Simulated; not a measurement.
# S6Lu4, a composed functional: a self-consistent calculation at fixed positions

Program: an electronic-structure code (development build), plane waves with its own PAW datasets. The cell is a slab in vacuum. It was generated, and needn't be a real material.

## Input

Lengths are in Å, energies in eV and positions fractional. Keys for the starting density, mixing and convergence are left out.

```yaml
crystal:
  lattice:
    - [7.090183, 0.0, 0.0]
    - [-3.347766, 6.180723, 0.0]
    - [0.0, 0.0, 17.307622]
  atoms:
    - { symbol: S, position: [0.696646, 0.631064, 0.084718] }
    - { symbol: S, position: [0.534014, 0.542131, 0.278352] }
    - { symbol: S, position: [0.596518, 0.128144, 0.18062] }
    - { symbol: S, position: [0.169383, 0.565106, 0.110934] }
    - { symbol: S, position: [0.056438, 0.009706, 0.248509] }
    - { symbol: S, position: [0.240712, 0.066046, 0.018001] }
    - { symbol: Lu, position: [0.883473, 0.570538, 0.208845] }
    - { symbol: Lu, position: [0.343921, 0.300848, 0.144274] }
    - { symbol: Lu, position: [0.701341, 0.975488, 0.313064] }
    - { symbol: Lu, position: [0.524441, 0.909559, 0.050789] }
kpoints:
  mp_grid: { grid: [3, 3, 1], shift: [0.5, 0.0, 0.0] }
magnetization:
  spin_polarized: false
scf:
  occupations: { method: gaussian, width: 0.0574 }
  lower_state_search: "off"
hamiltonian:
  pseudopotentials: { kind: paw }
  xc: { exchange: { pbe: 0.43, rpbe: 0.57 }, correlation: lyp }
basis:
  ecutwfc: 420
```

## Result

- Free energy: -64358.1941 eV per cell, -6435.8194 eV per atom (its zero depends on the PAW datasets)
- Energy extrapolated to zero smearing: -64358.1918 eV per cell
- Valence electrons: 136
- k-points at the start of the run: 5
- Spin: not polarised

Electrons near each atom are the smooth valence density's integral over a sphere (radii in Å: S 1.32, Lu 1.40). The spheres may overlap, only waves up to 11 Å⁻¹ are summed, and the values aren't ionic charges.

| Atom | Electrons |
|---|---|
| S 1 | 5.33 |
| S 2 | 5.30 |
| S 3 | 5.41 |
| S 4 | 5.34 |
| S 5 | 5.31 |
| S 6 | 5.22 |
| Lu 7 | 22.78 |
| Lu 8 | 22.84 |
| Lu 9 | 22.68 |
| Lu 10 | 22.68 |

Long-wave Fourier components of the smooth valence density, as the integral over the cell of the density times exp(-iG·r), in electrons:

| h k l | d, Å | Re | Im |
|---|---|---|---|
| 0 0 1 | 17.308 | 52.5 | -97.9 |
| 0 0 2 | 8.654 | -28.9 | -45.8 |
| 1 0 0 | 6.234 | -27.7 | 18.0 |
| 0 1 0 | 6.181 | 13.4 | 4.83 |
| 1 -1 0 | 6.065 | 1.35 | 3.93 |
| 1 0 1 | 5.865 | -0.35 | -5.79 |
| 1 0 -1 | 5.865 | -42.4 | -25.6 |
| 0 1 1 | 5.821 | 0.56 | 0.04 |
| 0 1 -1 | 5.821 | 0.04 | 0.66 |
| 0 0 3 | 5.769 | -2.86 | -3.42 |
| 1 -1 1 | 5.724 | -4.51 | -13.6 |
| 1 -1 -1 | 5.724 | -1.90 | -2.01 |
| 1 0 2 | 5.058 | -42.6 | -12.0 |
| 1 0 -2 | 5.058 | 1.15 | -36.0 |

This state isn't known to be the ground state.
